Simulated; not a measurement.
# GaAs, HSE06: a self-consistent calculation at fixed positions

Program: an electronic-structure code (development build), plane waves with its own PAW datasets. The cell is a known structure type with other elements put in, at an estimated volume. It was generated, and needn't be a real material.

## Input

Lengths are in Å, energies in eV and positions fractional. Keys for the starting density, mixing and convergence are left out.

```yaml
crystal:
  lattice:
    - [0.0, 2.904125, 2.904125]
    - [2.904125, 0.0, 2.904125]
    - [2.904125, 2.904125, 0.0]
  atoms:
    - { symbol: Ga, position: [0.0, 0.0, 0.0] }
    - { symbol: As, position: [0.25, 0.25, 0.25] }
kpoints:
  mp_grid: { grid: [3, 3, 3], shift: [0, 0, 0] }
magnetization:
  spin_polarized: false
scf:
  occupations: { method: gaussian, width: 0.1401 }
hamiltonian:
  pseudopotentials: { kind: paw }
  xc: hse06
basis:
  ecutwfc: 420
```

## Result

The hybrid ran on the mesh above. Its free energy and density were then corrected to a 5×5×5 mesh, by adding the change that a PBE run showed between the two meshes.

- Free energy: -8641.5408 eV per cell, -4320.7704 eV per atom (its zero depends on the PAW datasets)
- Valence electrons: 28
- k-points at the start of the run: 4
- Spin: not polarised

Electrons near each atom are the smooth valence density's integral over a sphere (radii in Å: Ga 1.40, As 1.40). The spheres may overlap, only waves up to 11 Å⁻¹ are summed, and the values aren't ionic charges.

| Atom | Electrons |
|---|---|
| Ga 1 | 11.94 |
| As 2 | 14.12 |

Long-wave Fourier components of the smooth valence density, as its integral over the cell times exp(-iG·r), in electrons:

| h k l | d, Å | Re | Im |
|---|---|---|---|
| 0 1 0 | 3.353 | 9.58 | -10.8 |
| 1 0 0 | 3.353 | 9.58 | -10.8 |
| 1 1 1 | 3.353 | 9.58 | 10.8 |
| 0 0 1 | 3.353 | 9.58 | -10.8 |
| 0 1 1 | 2.904 | -0.95 | 0.00 |
| 1 0 1 | 2.904 | -0.95 | 0.00 |
| 1 1 0 | 2.904 | -0.95 | 0.00 |
| 0 1 -1 | 2.054 | 14.4 | 0.00 |
| 1 0 -1 | 2.054 | 14.4 | 0.00 |
| 1 1 2 | 2.054 | 14.4 | 0.00 |
| 1 2 1 | 2.054 | 14.4 | 0.00 |
| 1 -1 0 | 2.054 | 14.4 | 0.00 |
| 2 1 1 | 2.054 | 14.4 | 0.00 |
| 0 1 2 | 1.751 | 6.19 | 6.10 |

This state isn't known to be the ground state.
